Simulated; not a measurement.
# ReO3Na, PBEsol +U with spin-orbit coupling: a self-consistent calculation at fixed positions

Program: an electronic-structure code (development build), plane waves with its own PAW datasets. The cell is a known structure type with other elements put in, at an estimated volume, with no exact symmetry. It was generated, and needn't be a real material.

## Input

Lengths are in Å, energies in eV and positions fractional. Keys for the starting density, mixing and convergence are left out.

```yaml
crystal:
  lattice:
    - [3.86626753, 0.0, 0.0]
    - [0.0, 3.86626753, 0.0]
    - [0.0, 0.0, 3.86626753]
  atoms:
    - { symbol: Re, position: [0.994268001, 0.984097727, 0.98308639] }
    - { symbol: O, position: [0.491298451, 0.999379912, 0.01798401] }
    - { symbol: O, position: [0.003315817, 0.477753652, 0.027933685] }
    - { symbol: O, position: [0.947441589, 0.972934131, 0.49594171] }
    - { symbol: Na, position: [0.504888197, 0.519300685, 0.481483961] }
kpoints:
  mp_grid: { grid: [5, 5, 5], shift: [0.5, 0.5, 0.5] }
magnetization:
  noncollinear: true
  spin_orbit: true
scf:
  occupations: { method: gaussian, width: 0.0126 }
hamiltonian:
  pseudopotentials: { kind: paw_fr }
  xc: pbesol
  hubbard:
    projectors: all-electron-ortho-atomic
    sites: [{ species: Re, l: d, u: 2.06, j: 0.41 }]
    double_counting: amf
basis:
  ecutwfc: 420
```

## Result

- Free energy: -13922.9087 eV per cell, -2784.5817 eV per atom (its zero depends on the PAW datasets)
- Energy extrapolated to zero smearing: -13922.9086 eV per cell
- Valence electrons: 42
- k-points at the start of the run: 63
- Spin: spinor wavefunctions, with every site's spin moment under 0.01 μB

Electrons near each atom are the smooth valence density's integral over a sphere (radii in Å: Re 1.40, O 0.95, Na 1.40). The spheres may overlap, only waves up to 11 Å⁻¹ are summed, and the values aren't ionic charges.

| Atom | Electrons |
|---|---|
| Re 1 | 14.56 |
| O 2 | 5.77 |
| O 3 | 5.77 |
| O 4 | 5.77 |
| Na 5 | 8.27 |

Eigenvalues of the Hubbard occupation matrices (spin and orbital together):

- Re 1 5d: 0.38 0.38 0.38 0.38 0.43 0.43 0.65 0.65 0.67 0.67

Long-wave Fourier components of the smooth valence density, as its integral over the cell times exp(-iG·r), in electrons:

| h k l | d, Å | Re | Im |
|---|---|---|---|
| 0 0 1 | 3.866 | 7.67 | -1.37 |
| 0 1 0 | 3.866 | 7.74 | 2.06 |
| 1 0 0 | 3.866 | 7.49 | 1.85 |
| 0 1 1 | 2.734 | 9.34 | 0.35 |
| 0 1 -1 | 2.734 | 9.47 | -3.00 |
| 1 0 1 | 2.734 | 9.54 | -0.44 |
| 1 0 -1 | 2.734 | 9.54 | -2.79 |
| 1 1 0 | 2.734 | 8.82 | 1.26 |
| 1 -1 0 | 2.734 | 9.40 | 1.24 |
| 1 1 1 | 2.232 | -10.2 | 0.18 |
| 1 1 -1 | 2.232 | -9.77 | -1.48 |
| 1 -1 1 | 2.232 | -10.2 | -0.22 |
| 1 -1 -1 | 2.232 | -10.6 | -1.86 |
| 0 0 2 | 1.933 | 17.6 | 0.62 |

This state isn't known to be the ground state.
